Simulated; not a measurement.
# Au2B2Ba, PBEsol: a self-consistent calculation at fixed positions

Program: an electronic-structure code (development build), plane waves with its own PAW datasets. The cell is a known structure type with other elements put in, then strained and with its atoms displaced. It was generated, and needn't be a real material.

## Input

Lengths are in Å, energies in eV and positions fractional. Keys for the starting density, mixing and convergence are left out.

```yaml
crystal:
  lattice:
    - [0.030563, 4.120048, -0.018247]
    - [4.106817, 0.030563, -0.11487]
    - [2.235186, 2.101753, -6.169751]
  atoms:
    - { symbol: Au, position: [0.774642, 0.250297, 0.490922] }
    - { symbol: Au, position: [0.245049, 0.718269, 0.507121] }
    - { symbol: B, position: [0.383769, 0.391858, 0.247913] }
    - { symbol: B, position: [0.598739, 0.633855, 0.739674] }
    - { symbol: Ba, position: [0.003203, 0.994942, 0.999046] }
kpoints:
  mp_grid: { grid: [5, 5, 3], shift: [0.5, 0.5, 0.0] }
magnetization:
  spin_polarized: false
scf:
  occupations: { method: fermi_dirac }
  lower_state_search: "off"
hamiltonian:
  pseudopotentials: { kind: paw }
  xc: pbesol
basis:
  ecutwfc: 420
```

## Result

- Free energy: -32179.3223 eV per cell, -6435.8645 eV per atom (its zero depends on the PAW datasets)
- Energy extrapolated to zero smearing: -32179.2779 eV per cell
- Valence electrons: 54
- k-points at the start of the run: 38
- Spin: not polarised

Electrons near each atom are the smooth valence density's integral over a sphere (radii in Å: Au 1.40, B 1.15, Ba 1.40). The spheres may overlap, only waves up to 11 Å⁻¹ are summed, and the values aren't ionic charges.

| Atom | Electrons |
|---|---|
| Au 1 | 17.81 |
| Au 2 | 17.81 |
| B 3 | 2.22 |
| B 4 | 2.24 |
| Ba 5 | 7.36 |

Long-wave Fourier components of the smooth valence density, as its integral over the cell times exp(-iG·r), in electrons:

| h k l | d, Å | Re | Im |
|---|---|---|---|
| 0 0 1 | 6.096 | -26.2 | -0.17 |
| 0 1 1 | 3.954 | 4.04 | 0.45 |
| 1 0 1 | 3.913 | 1.68 | -0.21 |
| 1 0 0 | 3.893 | 4.80 | -0.42 |
| 0 1 0 | 3.825 | -0.47 | 0.09 |
| 0 0 2 | 3.048 | 24.3 | 0.12 |
| 0 1 2 | 2.970 | 5.16 | 0.14 |
| 1 1 1 | 2.928 | -16.9 | -0.89 |
| 1 0 2 | 2.905 | 4.80 | 0.23 |
| 1 -1 0 | 2.886 | -16.8 | 3.78 |
| 1 0 -1 | 2.881 | 1.29 | 0.16 |
| 0 1 -1 | 2.811 | 7.71 | 0.20 |
| 1 1 2 | 2.687 | 23.3 | 1.07 |
| 1 -1 -1 | 2.642 | 23.1 | -3.58 |

This state isn't known to be the ground state.
